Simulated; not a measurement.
# Pr3Pb, r2SCAN: a self-consistent calculation at fixed positions

Program: an electronic-structure code (development build), plane waves with its own PAW datasets. The cell is a crystal's, with a point defect. It was generated, and needn't be a real material.

## Input

Lengths are in Å, energies in eV and positions fractional. Keys for the starting density, mixing and convergence are left out.

```yaml
crystal:
  lattice:
    - [4.956212, 0.001009, -0.000693]
    - [0.001009, 4.960313, 0.006217]
    - [-0.000693, 0.006217, 4.95398]
  atoms:
    - { symbol: Pr, position: [0.030291, 0.006289, 0.99441] }
    - { symbol: Pr, position: [0.960638, 0.490042, 0.55432] }
    - { symbol: Pr, position: [0.456447, 0.022848, 0.50881] }
    - { symbol: Pb, position: [0.531031, 0.510334, 0.976738] }
kpoints:
  mp_grid: { grid: [4, 4, 4], shift: [0.5, 0.5, 0.5] }
magnetization:
  spin_polarized: false
scf:
  occupations: { method: gaussian, width: 0.2677 }
  lower_state_search: standard
hamiltonian:
  pseudopotentials: { kind: paw }
  xc: r2scan
basis:
  ecutwfc: 500
```

## Result

- Free energy: -32764.5125 eV per cell, -8191.1281 eV per atom (its zero depends on the PAW datasets)
- Energy extrapolated to zero smearing: -32764.1327 eV per cell
- Valence electrons: 53
- k-points at the start of the run: 32
- Spin: not polarised

Electrons near each atom are the smooth valence density's integral over a sphere (radii in Å: Pr 1.40, Pb 1.40). The spheres may overlap, only waves up to 11 Å⁻¹ are summed, and the values aren't ionic charges.

| Atom | Electrons |
|---|---|
| Pr 1 | 10.51 |
| Pr 2 | 10.53 |
| Pr 3 | 10.51 |
| Pb 4 | 12.20 |

Long-wave Fourier components of the smooth valence density, as its integral over the cell times exp(-iG·r), in electrons:

| h k l | d, Å | Re | Im |
|---|---|---|---|
| 0 1 0 | 4.960 | -1.75 | -1.57 |
| 1 0 0 | 4.956 | -1.57 | 0.13 |
| 0 0 1 | 4.954 | 2.12 | 5.57 |
| 0 1 1 | 3.510 | -2.15 | -1.23 |
| 1 1 0 | 3.507 | 1.97 | -6.77 |
| 1 -1 0 | 3.505 | 2.61 | -6.15 |
| 1 0 -1 | 3.504 | -0.93 | -0.20 |
| 1 0 1 | 3.503 | -2.28 | 1.50 |
| 0 1 -1 | 3.501 | -2.42 | 4.56 |
| 1 1 1 | 2.864 | 22.5 | -1.61 |
| 1 -1 -1 | 2.864 | 20.9 | 2.06 |
| 1 1 -1 | 2.860 | 20.6 | -0.07 |
| 1 -1 1 | 2.859 | 22.2 | 0.54 |
| 0 2 0 | 2.480 | 17.8 | -1.77 |

This state isn't known to be the ground state.
